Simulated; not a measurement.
# Si2Se2Co2, HSE06: a self-consistent calculation at fixed positions

Program: an electronic-structure code (development build), plane waves with its own PAW datasets. The cell is a known structure type with other elements put in, at an estimated volume. It was generated, and needn't be a real material.

## Input

Lengths are in Å, energies in eV and positions fractional. Keys for the starting density, mixing and convergence are left out.

```yaml
crystal:
  lattice:
    - [3.469836, 0.0, 0.0]
    - [0.0, 3.469836, 0.0]
    - [0.0, 0.0, 8.004368]
  atoms:
    - { symbol: Si, position: [0.0, 0.0, 0.0] }
    - { symbol: Si, position: [0.5, 0.5, 0.0] }
    - { symbol: Se, position: [0.5, 0.0, 0.6219] }
    - { symbol: Se, position: [0.0, 0.5, 0.3781] }
    - { symbol: Co, position: [0.5, 0.0, 0.2574], spin: 3.0 }
    - { symbol: Co, position: [0.0, 0.5, 0.7426], spin: 3.0 }
kpoints:
  mp_grid: { grid: [5, 5, 3], shift: [0, 0, 0] }
magnetization:
  spin_polarized: true
scf:
  occupations: { method: methfessel_paxton, width: 0.0313 }
hamiltonian:
  pseudopotentials: { kind: paw }
  xc: hse06
basis:
  ecutwfc: 420
```

## Result

- Free energy: -22460.9750 eV per cell, -3743.4958 eV per atom (its zero depends on the PAW datasets)
- Energy extrapolated to zero smearing: -22460.9750 eV per cell
- Valence electrons: 74
- k-points at the start of the run: 12
- Spin: collinear
- Total spin moment of the cell: about 4.0 μB

Electrons near each atom are the smooth valence density's integral over a sphere (radii in Å: Si 1.40, Se 1.40, Co 1.39). The spheres may overlap, only waves up to 11 Å⁻¹ are summed, and the values aren't ionic charges. The spin moments are the program's own, from other spheres that don't overlap.

| Atom | Electrons | Spin moment, μB |
|---|---|---|
| Si 1 | 3.52 | 0.01 |
| Si 2 | 3.52 | 0.01 |
| Se 3 | 15.03 | -0.14 |
| Se 4 | 15.01 | -0.18 |
| Co 5 | 16.32 | 2.19 |
| Co 6 | 16.27 | 2.30 |

Long-wave Fourier components of the smooth valence density, as its integral over the cell times exp(-iG·r), in electrons:

| h k l | d, Å | Re | Im |
|---|---|---|---|
| 0 0 1 | 8.004 | -16.5 | -0.01 |
| 0 0 2 | 4.002 | -23.2 | 0.02 |
| 0 1 1 | 3.184 | -0.01 | -10.1 |
| 0 1 -1 | 3.184 | -0.01 | 10.1 |
| 1 0 1 | 3.184 | 0.01 | 10.1 |
| 1 0 -1 | 3.184 | 0.01 | -10.1 |
| 0 0 3 | 2.668 | 18.0 | 0.11 |
| 0 1 2 | 2.622 | -0.04 | -17.7 |
| 0 1 -2 | 2.622 | -0.04 | 17.7 |
| 1 0 2 | 2.622 | 0.04 | 17.7 |
| 1 0 -2 | 2.622 | 0.04 | -17.7 |
| 1 1 0 | 2.454 | -40.1 | 0.00 |
| 1 -1 0 | 2.454 | -40.1 | 0.00 |
| 1 1 1 | 2.346 | 14.6 | 0.01 |

This state isn't known to be the ground state.
